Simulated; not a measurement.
# O6IrReSr2, r2SCAN: a self-consistent calculation at fixed positions

Program: an electronic-structure code (development build), plane waves with its own PAW datasets. The cell is a known structure type with other elements put in, then strained and with its atoms displaced. It was generated, and needn't be a real material.

## Input

Lengths are in Å, energies in eV and positions fractional. Keys for the starting density, mixing and convergence are left out.

```yaml
crystal:
  lattice:
    - [0.012826, 5.621083, -0.067824]
    - [5.579616, 0.012826, -0.094545]
    - [2.86379, 2.865426, -4.07607]
  atoms:
    - { symbol: O, position: [0.211283, 0.285111, 0.00635] }
    - { symbol: O, position: [0.305991, 0.764142, 0.011505] }
    - { symbol: O, position: [0.752923, 0.675539, 0.033016] }
    - { symbol: O, position: [0.707743, 0.218052, 0.001153] }
    - { symbol: Ir, position: [0.001917, 0.993217, 0.005042] }
    - { symbol: Re, position: [0.499842, 0.51182, 0.98968] }
    - { symbol: Sr, position: [0.782444, 0.245909, 0.477543] }
    - { symbol: Sr, position: [0.233348, 0.745387, 0.502902] }
    - { symbol: O, position: [0.255337, 0.269606, 0.499581] }
    - { symbol: O, position: [0.748133, 0.74239, 0.513881] }
kpoints:
  mp_grid: { grid: [4, 4, 5], shift: [0.5, 0.5, 0.0] }
magnetization:
  spin_polarized: false
scf:
  occupations: { method: gaussian, width: 0.2779 }
  lower_state_search: "off"
hamiltonian:
  pseudopotentials: { kind: paw }
  xc: r2scan
basis:
  ecutwfc: 500
```

## Result

- Free energy: -33355.3035 eV per cell, -3335.5304 eV per atom (its zero depends on the PAW datasets)
- Energy extrapolated to zero smearing: -33355.1597 eV per cell
- Valence electrons: 88
- k-points at the start of the run: 40
- Spin: not polarised

Electrons near each atom are the smooth valence density's integral over a sphere (radii in Å: O 0.95, Ir 1.40, Re 1.40, Sr 1.40). The spheres may overlap, only waves up to 11 Å⁻¹ are summed, and the values aren't ionic charges.

| Atom | Electrons |
|---|---|
| O 1 | 5.79 |
| O 2 | 5.86 |
| O 3 | 5.80 |
| O 4 | 5.75 |
| Ir 5 | 16.21 |
| Re 6 | 14.77 |
| Sr 7 | 8.07 |
| Sr 8 | 8.04 |
| O 9 | 5.76 |
| O 10 | 5.81 |

Long-wave Fourier components of the smooth valence density, as its integral over the cell times exp(-iG·r), in electrons:

| h k l | d, Å | Re | Im |
|---|---|---|---|
| 1 0 1 | 4.649 | -0.48 | -0.96 |
| 0 1 1 | 4.646 | 0.55 | 0.15 |
| 1 0 0 | 4.544 | 2.03 | 0.04 |
| 0 1 0 | 4.501 | -0.93 | 0.94 |
| 0 0 1 | 3.992 | 20.4 | -1.74 |
| 1 1 1 | 3.966 | 19.3 | -2.89 |
| 1 -1 0 | 3.951 | 19.6 | 2.20 |
| 1 1 2 | 2.873 | 16.0 | 1.82 |
| 1 -1 -1 | 2.818 | 15.8 | -0.49 |
| 2 0 1 | 2.810 | 18.8 | -0.85 |
| 1 -1 1 | 2.798 | 15.3 | 0.44 |
| 0 2 1 | 2.789 | 18.3 | -1.61 |
| 1 1 0 | 2.758 | 15.6 | -1.88 |
| 0 1 2 | 2.434 | 2.85 | -0.25 |

This state isn't known to be the ground state.
